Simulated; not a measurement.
# Cl6Cs2Ti, PBEsol with spin-orbit coupling: a self-consistent calculation at fixed positions

Program: an electronic-structure code (development build), plane waves with its own PAW datasets. The cell is a known structure type with other elements put in, at an estimated volume. It was generated, and needn't be a real material.

## Input

Lengths are in Å, energies in eV and positions fractional. Keys for the starting density, mixing and convergence are left out.

```yaml
crystal:
  lattice:
    - [0.0, 5.008541, 5.008541]
    - [5.008541, 0.0, 5.008541]
    - [5.008541, 5.008541, 0.0]
  atoms:
    - { symbol: Cl, position: [0.76, 0.24, 0.24] }
    - { symbol: Cl, position: [0.24, 0.76, 0.24] }
    - { symbol: Cl, position: [0.24, 0.76, 0.76] }
    - { symbol: Cl, position: [0.76, 0.24, 0.76] }
    - { symbol: Cl, position: [0.24, 0.24, 0.76] }
    - { symbol: Cl, position: [0.76, 0.76, 0.24] }
    - { symbol: Cs, position: [0.25, 0.25, 0.25] }
    - { symbol: Cs, position: [0.75, 0.75, 0.75] }
    - { symbol: Ti, position: [0.0, 0.0, 0.0] }
kpoints:
  mp_grid: { grid: [3, 3, 3], shift: [0.0, 0.0, 0.0] }
magnetization:
  noncollinear: true
  spin_orbit: true
scf:
  occupations: { method: fermi_dirac }
hamiltonian:
  pseudopotentials: { kind: paw_fr }
  xc: pbesol
basis:
  ecutwfc: 420
```

## Result

- Free energy: -20035.4332 eV per cell, -2226.1592 eV per atom (its zero depends on the PAW datasets)
- Energy extrapolated to zero smearing: -20035.4331 eV per cell
- Valence electrons: 72
- k-points at the start of the run: 4
- Spin: spinor wavefunctions, with every site's spin moment under 0.01 μB

Electrons near each atom are the smooth valence density's integral over a sphere (radii in Å: Cl 1.28, Cs 1.40, Ti 1.40). The spheres may overlap, only waves up to 11 Å⁻¹ are summed, and the values aren't ionic charges.

| Atom | Electrons |
|---|---|
| Cl 1 | 6.19 |
| Cl 2 | 6.19 |
| Cl 3 | 6.19 |
| Cl 4 | 6.19 |
| Cl 5 | 6.19 |
| Cl 6 | 6.19 |
| Cs 7 | 6.68 |
| Cs 8 | 6.68 |
| Ti 9 | 10.87 |

Long-wave Fourier components of the smooth valence density, as its integral over the cell times exp(-iG·r), in electrons:

| h k l | d, Å | Re | Im |
|---|---|---|---|
| 0 0 1 | 5.783 | 12.2 | 0.00 |
| 0 1 0 | 5.783 | 12.2 | 0.00 |
| 1 0 0 | 5.783 | 12.2 | 0.00 |
| 1 1 1 | 5.783 | 12.2 | 0.00 |
| 0 1 1 | 5.008 | 8.97 | 0.00 |
| 1 0 1 | 5.008 | 8.97 | 0.00 |
| 1 1 0 | 5.008 | 8.97 | 0.00 |
| 0 1 -1 | 3.542 | 7.50 | 0.00 |
| 1 0 -1 | 3.542 | 7.50 | 0.00 |
| 1 1 2 | 3.542 | 7.50 | 0.00 |
| 1 2 1 | 3.542 | 7.50 | 0.00 |
| 1 -1 0 | 3.542 | 7.50 | 0.00 |
| 2 1 1 | 3.542 | 7.50 | 0.00 |
| 0 1 2 | 3.020 | 6.67 | 0.00 |

This state isn't known to be the ground state.
